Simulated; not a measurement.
# Ir2K6, a composed functional: a self-consistent calculation at fixed positions

Program: an electronic-structure code (development build), plane waves with its own PAW datasets. The cell is a known structure type with other elements put in, at an estimated volume. It was generated, and needn't be a real material.

## Input

Lengths are in Å, energies in eV and positions fractional. Keys for the starting density, mixing and convergence are left out.

```yaml
crystal:
  lattice:
    - [6.454012, 0.0, 0.0]
    - [0.0, 6.454012, 0.0]
    - [0.0, 0.0, 6.454012]
  atoms:
    - { symbol: Ir, position: [0.0, 0.0, 0.0] }
    - { symbol: Ir, position: [0.5, 0.5, 0.5] }
    - { symbol: K, position: [0.25, 0.0, 0.5] }
    - { symbol: K, position: [0.5, 0.75, 0.0] }
    - { symbol: K, position: [0.75, 0.0, 0.5] }
    - { symbol: K, position: [0.5, 0.25, 0.0] }
    - { symbol: K, position: [0.0, 0.5, 0.75] }
    - { symbol: K, position: [0.0, 0.5, 0.25] }
kpoints:
  mp_grid: { grid: [2, 2, 2], shift: [0, 0, 0] }
magnetization:
  spin_polarized: false
scf:
  occupations: { method: fermi_dirac }
hamiltonian:
  pseudopotentials: { kind: paw }
  xc: { preset: r2scan0, exx: 0.26 }
basis:
  ecutwfc: 500
```

## Result

The hybrid ran on the mesh above. Its free energy and density were then corrected to a 3×3×3 mesh, by adding the change that an r2SCAN run showed between the two meshes.

- Free energy: -33136.9822 eV per cell, -4142.1228 eV per atom (its zero depends on the PAW datasets)
- Valence electrons: 88
- k-points at the start of the run: 4
- Spin: not polarised

Electrons near each atom are the smooth valence density's integral over a sphere (radii in Å: Ir 1.40, K 1.40). The spheres may overlap, only waves up to 11 Å⁻¹ are summed, and the values aren't ionic charges.

| Atom | Electrons |
|---|---|
| Ir 1 | 15.85 |
| Ir 2 | 15.85 |
| K 3 | 7.85 |
| K 4 | 7.85 |
| K 5 | 7.85 |
| K 6 | 7.85 |
| K 7 | 7.85 |
| K 8 | 7.85 |

Long-wave Fourier components of the smooth valence density, as its integral over the cell times exp(-iG·r), in electrons:

| h k l | d, Å | Re | Im |
|---|---|---|---|
| 0 1 1 | 4.564 | 14.3 | 0.00 |
| 0 1 -1 | 4.564 | 14.3 | 0.00 |
| 1 0 1 | 4.564 | 14.3 | 0.00 |
| 1 0 -1 | 4.564 | 14.3 | 0.00 |
| 1 1 0 | 4.564 | 14.3 | 0.00 |
| 1 -1 0 | 4.564 | 14.3 | 0.00 |
| 0 0 2 | 3.227 | 32.1 | 0.00 |
| 0 2 0 | 3.227 | 32.1 | 0.00 |
| 2 0 0 | 3.227 | 32.1 | 0.00 |
| 0 1 2 | 2.886 | 19.6 | 0.00 |
| 0 1 -2 | 2.886 | 19.6 | 0.00 |
| 0 2 1 | 2.886 | -19.6 | 0.00 |
| 0 2 -1 | 2.886 | -19.6 | 0.00 |
| 1 0 2 | 2.886 | -19.6 | 0.00 |

This state isn't known to be the ground state.
